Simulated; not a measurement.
# Sc3Al3Ge3, a composed functional: a self-consistent calculation at fixed positions

Program: an electronic-structure code (development build), plane waves with its own PAW datasets. The cell is a known structure type with other elements put in, then strained and with its atoms displaced. It was generated, and needn't be a real material.

## Input

Lengths are in Å, energies in eV and positions fractional. Keys for the starting density, mixing and convergence are left out.

```yaml
crystal:
  lattice:
    - [3.287836, 5.669479, -0.174743]
    - [-3.145528, 5.587318, 0.022168]
    - [-0.120643, -0.053971, 4.176274]
  atoms:
    - { symbol: Sc, position: [0.551672, 0.460442, 0.466388] }
    - { symbol: Sc, position: [0.451832, 0.971775, 0.543217] }
    - { symbol: Sc, position: [0.020417, 0.523925, 0.489082] }
    - { symbol: Al, position: [0.230215, 0.749812, 0.996479] }
    - { symbol: Al, position: [0.789857, 0.99201, 0.029328] }
    - { symbol: Al, position: [0.987361, 0.25849, 0.988074] }
    - { symbol: Ge, position: [0.660683, 0.661058, 0.0279] }
    - { symbol: Ge, position: [0.356308, 0.307937, 0.982161] }
    - { symbol: Ge, position: [0.012165, 0.023947, 0.513447] }
kpoints:
  mp_grid: { grid: [3, 3, 4], shift: [0.0, 0.0, 0.5] }
magnetization:
  spin_polarized: false
scf:
  occupations: { method: fermi_dirac }
  lower_state_search: "off"
hamiltonian:
  pseudopotentials: { kind: paw }
  xc: { exchange: slater, correlation: pbe }
basis:
  ecutwfc: 420
```

## Result

- Free energy: -20245.5842 eV per cell, -2249.5094 eV per atom (its zero depends on the PAW datasets)
- Energy extrapolated to zero smearing: -20245.4886 eV per cell
- Valence electrons: 84
- k-points at the start of the run: 18
- Spin: not polarised

Electrons near each atom are the smooth valence density's integral over a sphere (radii in Å: Sc 1.40, Al 1.40, Ge 1.40). The spheres may overlap, only waves up to 11 Å⁻¹ are summed, and the values aren't ionic charges.

| Atom | Electrons |
|---|---|
| Sc 1 | 9.74 |
| Sc 2 | 9.74 |
| Sc 3 | 9.68 |
| Al 4 | 2.43 |
| Al 5 | 2.38 |
| Al 6 | 2.51 |
| Ge 7 | 13.37 |
| Ge 8 | 13.27 |
| Ge 9 | 13.26 |

Long-wave Fourier components of the smooth valence density, as its integral over the cell times exp(-iG·r), in electrons:

| h k l | d, Å | Re | Im |
|---|---|---|---|
| 1 0 0 | 5.638 | -7.65 | -1.06 |
| 1 1 0 | 5.626 | -5.14 | -5.55 |
| 0 1 0 | 5.521 | -5.84 | -2.10 |
| 0 0 1 | 4.170 | -8.43 | 0.04 |
| 1 0 -1 | 3.461 | -18.7 | 1.87 |
| 1 1 -1 | 3.391 | -11.6 | 5.48 |
| 0 1 1 | 3.390 | -9.40 | 5.14 |
| 1 1 1 | 3.310 | -14.2 | 2.09 |
| 2 1 0 | 3.274 | 21.9 | 5.88 |
| 0 1 -1 | 3.268 | -13.7 | -4.84 |
| 1 0 1 | 3.254 | -11.3 | 2.32 |
| 1 -1 0 | 3.212 | 21.5 | -5.69 |
| 1 2 0 | 3.205 | 22.9 | -7.56 |
| 2 0 0 | 2.819 | 18.1 | -2.32 |

This state isn't known to be the ground state.
